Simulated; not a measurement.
# PrPd3, a composed functional: a self-consistent calculation at fixed positions

Program: an electronic-structure code (development build), plane waves with its own PAW datasets. The cell matches entry 1537925 of the Crystallography Open Database, at 1.043 times its volume per atom.

## Input

Lengths are in Å, energies in eV and positions fractional. Keys for the starting density, mixing and convergence are left out.

```yaml
crystal:
  lattice:
    - [4.19387995, 0.0, 0.0]
    - [0.0, 4.19387995, 0.0]
    - [0.0, 0.0, 4.19387995]
  atoms:
    - { symbol: Pr, position: [0.0, 0.0, 0.0] }
    - { symbol: Pd, position: [0.0, 0.5, 0.5] }
    - { symbol: Pd, position: [0.5, 0.0, 0.5] }
    - { symbol: Pd, position: [0.5, 0.5, 0.0] }
kpoints:
  mp_grid: { grid: [4, 4, 4], shift: [0.0, 0.0, 0.0] }
magnetization:
  spin_polarized: false
scf:
  occupations: { method: gaussian, width: 0.0266 }
  lower_state_search: "off"
hamiltonian:
  pseudopotentials: { kind: paw }
  xc:
    exchange: { pbe: { weight: 1.0, kappa: 0.865, mu: 0.1216 } }
    correlation: pbesol
basis:
  ecutwfc: 420
```

## Result

- Free energy: -27558.7325 eV per cell, -6889.6831 eV per atom (its zero depends on the PAW datasets)
- Energy extrapolated to zero smearing: -27558.7274 eV per cell
- Valence electrons: 67
- k-points at the start of the run: 10
- Spin: not polarised

Electrons near each atom are the smooth valence density's integral over a sphere (radii in Å: Pr 1.40, Pd 1.40). The spheres may overlap, only waves up to 11 Å⁻¹ are summed, and the values aren't ionic charges.

| Atom | Electrons |
|---|---|
| Pr 1 | 10.53 |
| Pd 2 | 17.25 |
| Pd 3 | 17.25 |
| Pd 4 | 17.25 |

Long-wave Fourier components of the smooth valence density, as its integral over the cell times exp(-iG·r), in electrons:

| h k l | d, Å | Re | Im |
|---|---|---|---|
| 0 0 1 | 4.194 | -6.17 | 0.00 |
| 0 1 0 | 4.194 | -6.17 | 0.00 |
| 1 0 0 | 4.194 | -6.17 | 0.00 |
| 0 1 1 | 2.966 | -6.06 | 0.00 |
| 0 1 -1 | 2.966 | -6.06 | 0.00 |
| 1 0 1 | 2.966 | -6.06 | 0.00 |
| 1 0 -1 | 2.966 | -6.06 | 0.00 |
| 1 1 0 | 2.966 | -6.06 | 0.00 |
| 1 -1 0 | 2.966 | -6.06 | 0.00 |
| 1 1 1 | 2.421 | 32.2 | 0.00 |
| 1 1 -1 | 2.421 | 32.2 | 0.00 |
| 1 -1 1 | 2.421 | 32.2 | 0.00 |
| 1 -1 -1 | 2.421 | 32.2 | 0.00 |
| 0 0 2 | 2.097 | 26.4 | 0.00 |

This state isn't known to be the ground state.
